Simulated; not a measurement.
# Bi4Pd4Sn4Au, a composed functional: a self-consistent calculation at fixed positions

Program: an electronic-structure code (development build), plane waves with its own PAW datasets. The cell is a crystal's, with a point defect. It was generated, and needn't be a real material.

## Input

Lengths are in Å, energies in eV and positions fractional. Keys for the starting density, mixing and convergence are left out.

```yaml
crystal:
  lattice:
    - [7.881117, 0.018371, 0.016973]
    - [0.011502, 4.891554, 0.071619]
    - [0.018117, 0.122104, 8.568791]
  atoms:
    - { symbol: Bi, position: [0.004489, 0.244892, 0.700447] }
    - { symbol: Bi, position: [0.505872, 0.749404, 0.200796] }
    - { symbol: Bi, position: [0.503259, 0.252206, 0.807657] }
    - { symbol: Bi, position: [0.001653, 0.769379, 0.298007] }
    - { symbol: Pd, position: [0.195282, 0.254079, 0.090345] }
    - { symbol: Pd, position: [0.305524, 0.759553, 0.59531] }
    - { symbol: Pd, position: [0.70139, 0.249057, 0.415378] }
    - { symbol: Pd, position: [0.80055, 0.746431, 0.910445] }
    - { symbol: Sn, position: [0.306325, 0.255433, 0.407422] }
    - { symbol: Sn, position: [0.198656, 0.755057, 0.901107] }
    - { symbol: Sn, position: [0.799442, 0.251798, 0.090574] }
    - { symbol: Sn, position: [0.700027, 0.740013, 0.589659] }
    - { symbol: Au, position: [0.545704, 0.735335, 0.801548] }
kpoints:
  mp_grid: { grid: [3, 4, 2], shift: [0.5, 0.5, 0.0] }
magnetization:
  spin_polarized: false
scf:
  occupations: { method: fermi_dirac }
  lower_state_search: "off"
hamiltonian:
  pseudopotentials: { kind: paw }
  xc: { exchange: { slater: 0.78, rpw86: 0.22 }, correlation: lyp }
basis:
  ecutwfc: 420
```

## Result

- Free energy: -112028.8495 eV per cell, -8617.6038 eV per atom (its zero depends on the PAW datasets)
- Energy extrapolated to zero smearing: -112028.7311 eV per cell
- Valence electrons: 207
- k-points at the start of the run: 12
- Spin: not polarised

Electrons near each atom are the smooth valence density's integral over a sphere (radii in Å: Bi 1.40, Pd 1.40, Sn 1.40, Au 1.40). The spheres may overlap, only waves up to 11 Å⁻¹ are summed, and the values aren't ionic charges.

| Atom | Electrons |
|---|---|
| Bi 1 | 12.66 |
| Bi 2 | 12.65 |
| Bi 3 | 13.04 |
| Bi 4 | 12.65 |
| Pd 5 | 17.07 |
| Pd 6 | 17.22 |
| Pd 7 | 17.09 |
| Pd 8 | 17.52 |
| Sn 9 | 12.13 |
| Sn 10 | 12.20 |
| Sn 11 | 12.15 |
| Sn 12 | 12.65 |
| Au 13 | 18.88 |

Long-wave Fourier components of the smooth valence density, as its integral over the cell times exp(-iG·r), in electrons:

| h k l | d, Å | Re | Im |
|---|---|---|---|
| 0 0 1 | 8.566 | 6.08 | 17.8 |
| 1 0 0 | 7.881 | -17.1 | 5.79 |
| 1 0 1 | 5.812 | 5.87 | -13.8 |
| 1 0 -1 | 5.788 | 12.9 | 16.5 |
| 0 1 0 | 4.890 | -0.46 | 15.4 |
| 0 1 1 | 4.301 | -28.9 | 2.71 |
| 0 0 2 | 4.283 | -4.79 | 9.22 |
| 0 1 -1 | 4.195 | 26.1 | 6.07 |
| 1 1 0 | 4.164 | -1.42 | -16.2 |
| 1 -1 0 | 4.147 | 7.21 | 12.6 |
| 2 0 0 | 3.941 | -23.6 | -8.79 |
| 1 1 1 | 3.785 | 0.14 | -5.52 |
| 1 0 2 | 3.770 | -5.71 | -8.81 |
| 1 -1 -1 | 3.765 | 24.8 | 1.35 |

This state isn't known to be the ground state.
